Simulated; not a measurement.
# MgInF5, r2SCAN: a self-consistent calculation at fixed positions

Program: an electronic-structure code (development build), plane waves with its own PAW datasets. The cell is a known structure type with other elements put in, at an estimated volume, with no exact symmetry. It was generated, and needn't be a real material.

## Input

Lengths are in Å, energies in eV and positions fractional. Keys for the starting density, mixing and convergence are left out.

```yaml
crystal:
  lattice:
    - [0.05981124, -0.08417798, 3.84599279]
    - [3.71271944, -3.22848381, 2.05708203]
    - [3.77967825, 3.37895942, -1.93438735]
  atoms:
    - { symbol: Mg, position: [0.0209, 0.996081, 0.001214] }
    - { symbol: In, position: [0.991405, 0.501088, 0.488619] }
    - { symbol: F, position: [0.988129, 0.734213, 0.740125] }
    - { symbol: F, position: [0.011436, 0.259567, 0.259954] }
    - { symbol: F, position: [0.49902, 0.521551, 0.495992] }
    - { symbol: F, position: [0.677037, 0.795568, 0.185687] }
    - { symbol: F, position: [0.267616, 0.232119, 0.787899] }
kpoints:
  mp_grid: { grid: [6, 4, 4], shift: [0.5, 0.0, 0.0] }
magnetization:
  spin_polarized: false
scf:
  occupations: { method: cold, width: 0.0138 }
  lower_state_search: "off"
hamiltonian:
  pseudopotentials: { kind: paw }
  xc: r2scan
basis:
  ecutwfc: 500
```

## Result

- Free energy: -11591.1814 eV per cell, -1655.8831 eV per atom (its zero depends on the PAW datasets)
- Energy extrapolated to zero smearing: -11591.1814 eV per cell
- Valence electrons: 58
- k-points at the start of the run: 48
- Spin: not polarised

Electrons near each atom are the smooth valence density's integral over a sphere (radii in Å: Mg 1.40, In 1.40, F 0.96). The spheres may overlap, only waves up to 11 Å⁻¹ are summed, and the values aren't ionic charges.

| Atom | Electrons |
|---|---|
| Mg 1 | 9.06 |
| In 2 | 13.40 |
| F 3 | 6.88 |
| F 4 | 6.92 |
| F 5 | 6.90 |
| F 6 | 6.81 |
| F 7 | 6.83 |

Long-wave Fourier components of the smooth valence density, as its integral over the cell times exp(-iG·r), in electrons:

| h k l | d, Å | Re | Im |
|---|---|---|---|
| 0 0 1 | 5.016 | -5.02 | -0.58 |
| 0 1 0 | 4.818 | -6.65 | 0.92 |
| 0 1 1 | 3.743 | 22.3 | -0.26 |
| 1 1 0 | 3.465 | -8.74 | -3.03 |
| 1 1 -1 | 3.376 | 18.6 | 0.20 |
| 1 0 -1 | 3.373 | -6.65 | -1.96 |
| 0 1 -1 | 3.257 | 22.6 | 0.60 |
| 1 0 0 | 3.246 | 17.6 | -1.13 |
| 1 2 0 | 2.517 | -2.66 | 0.63 |
| 1 1 1 | 2.513 | -5.66 | -0.35 |
| 0 0 2 | 2.508 | 0.18 | -0.23 |
| 1 0 -2 | 2.497 | -5.41 | -1.17 |
| 1 1 -2 | 2.414 | 13.5 | -1.48 |
| 0 2 0 | 2.409 | -0.97 | 0.12 |

This state isn't known to be the ground state.
